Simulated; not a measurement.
# SeZn, r2SCAN: a self-consistent calculation at fixed positions

Program: an electronic-structure code (development build), plane waves with its own PAW datasets. The cell is a crystal's, with a point defect. It was generated, and needn't be a real material.

## Input

Lengths are in Å, energies in eV and positions fractional. Keys for the starting density, mixing and convergence are left out.

```yaml
crystal:
  lattice:
    - [0.027716, 2.827608, 2.818285]
    - [2.832573, 0.015921, 2.83008]
    - [2.831456, 2.838286, 0.017038]
  atoms:
    - { symbol: Se, position: [0.022057, 0.98379, 0.999471] }
    - { symbol: Zn, position: [0.23925, 0.226393, 0.253025] }
kpoints:
  mp_grid: { grid: [6, 6, 6], shift: [0.5, 0.5, 0.5] }
magnetization:
  spin_polarized: false
scf:
  occupations: { method: fermi_dirac, width: 0.0663 }
  lower_state_search: "off"
hamiltonian:
  pseudopotentials: { kind: paw }
  xc: r2scan
basis:
  ecutwfc: 500
```

## Result

- Free energy: -8805.4474 eV per cell, -4402.7237 eV per atom (its zero depends on the PAW datasets)
- Energy extrapolated to zero smearing: -8805.4474 eV per cell
- Valence electrons: 28
- k-points at the start of the run: 108
- Spin: not polarised

Electrons near each atom are the smooth valence density's integral over a sphere (radii in Å: Se 1.40, Zn 1.40). The spheres may overlap, only waves up to 11 Å⁻¹ are summed, and the values aren't ionic charges.

| Atom | Electrons |
|---|---|
| Se 1 | 15.18 |
| Zn 2 | 11.30 |

Long-wave Fourier components of the smooth valence density, as its integral over the cell times exp(-iG·r), in electrons:

| h k l | d, Å | Re | Im |
|---|---|---|---|
| 1 1 1 | 3.279 | 9.83 | 8.24 |
| 0 1 0 | 3.255 | 12.7 | -7.50 |
| 0 0 1 | 3.253 | 11.3 | -8.73 |
| 1 0 0 | 3.236 | 11.9 | -10.3 |
| 1 0 1 | 2.825 | 2.24 | -1.81 |
| 0 1 1 | 2.818 | 2.33 | 0.05 |
| 1 1 0 | 2.816 | 2.50 | -2.13 |
| 1 1 2 | 2.005 | 14.1 | 0.91 |
| 1 2 1 | 2.002 | 13.8 | 2.72 |
| 2 1 1 | 1.996 | 13.8 | 0.37 |
| 0 1 -1 | 1.992 | 14.0 | 1.83 |
| 1 -1 0 | 1.986 | 13.9 | -2.34 |
| 1 0 -1 | 1.982 | 14.0 | -0.52 |
| 2 1 2 | 1.709 | 7.80 | -6.49 |

This state isn't known to be the ground state.
